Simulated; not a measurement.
# TeRb2Cl6, a composed functional: a self-consistent calculation at fixed positions

Program: an electronic-structure code (development build), plane waves with its own PAW datasets. The cell is a known structure type with other elements put in, at an estimated volume. It was generated, and needn't be a real material.

## Input

Lengths are in Å, energies in eV and positions fractional. Keys for the starting density, mixing and convergence are left out.

```yaml
crystal:
  lattice:
    - [0.0, 5.097751, 5.097751]
    - [5.097751, 0.0, 5.097751]
    - [5.097751, 5.097751, 0.0]
  atoms:
    - { symbol: Te, position: [0.0, 0.0, 0.0] }
    - { symbol: Rb, position: [0.25, 0.25, 0.25] }
    - { symbol: Rb, position: [0.75, 0.75, 0.75] }
    - { symbol: Cl, position: [0.76, 0.24, 0.24] }
    - { symbol: Cl, position: [0.24, 0.76, 0.24] }
    - { symbol: Cl, position: [0.24, 0.76, 0.76] }
    - { symbol: Cl, position: [0.76, 0.24, 0.76] }
    - { symbol: Cl, position: [0.24, 0.24, 0.76] }
    - { symbol: Cl, position: [0.76, 0.76, 0.24] }
kpoints:
  mp_grid: { grid: [3, 3, 3], shift: [0.0, 0.0, 0.0] }
magnetization:
  spin_polarized: false
scf:
  occupations: { method: fermi_dirac }
  lower_state_search: "off"
hamiltonian:
  pseudopotentials: { kind: paw }
  xc: { exchange: r2scan, correlation: pbesol }
basis:
  ecutwfc: 500
```

## Result

- Free energy: -20105.8572 eV per cell, -2233.9841 eV per atom (its zero depends on the PAW datasets)
- Energy extrapolated to zero smearing: -20105.8572 eV per cell
- Valence electrons: 76
- k-points at the start of the run: 4
- Spin: not polarised

Electrons near each atom are the smooth valence density's integral over a sphere (radii in Å: Te 1.40, Rb 1.40, Cl 1.28). The spheres may overlap, only waves up to 11 Å⁻¹ are summed, and the values aren't ionic charges.

| Atom | Electrons |
|---|---|
| Te 1 | 14.02 |
| Rb 2 | 7.45 |
| Rb 3 | 7.45 |
| Cl 4 | 6.28 |
| Cl 5 | 6.28 |
| Cl 6 | 6.28 |
| Cl 7 | 6.28 |
| Cl 8 | 6.28 |
| Cl 9 | 6.28 |

Long-wave Fourier components of the smooth valence density, as its integral over the cell times exp(-iG·r), in electrons:

| h k l | d, Å | Re | Im |
|---|---|---|---|
| 0 0 1 | 5.886 | 15.5 | 0.00 |
| 0 1 0 | 5.886 | 15.5 | 0.00 |
| 1 0 0 | 5.886 | 15.5 | 0.00 |
| 1 1 1 | 5.886 | 15.5 | 0.00 |
| 0 1 1 | 5.098 | 10.8 | 0.00 |
| 1 0 1 | 5.098 | 10.8 | 0.00 |
| 1 1 0 | 5.098 | 10.8 | 0.00 |
| 1 2 1 | 3.605 | 12.0 | 0.00 |
| 2 1 1 | 3.605 | 12.0 | 0.00 |
| 0 1 -1 | 3.605 | 12.0 | 0.00 |
| 1 0 -1 | 3.605 | 12.0 | 0.00 |
| 1 1 2 | 3.605 | 12.0 | 0.00 |
| 1 -1 0 | 3.605 | 12.0 | 0.00 |
| 0 1 2 | 3.074 | 8.91 | 0.00 |

This state isn't known to be the ground state.
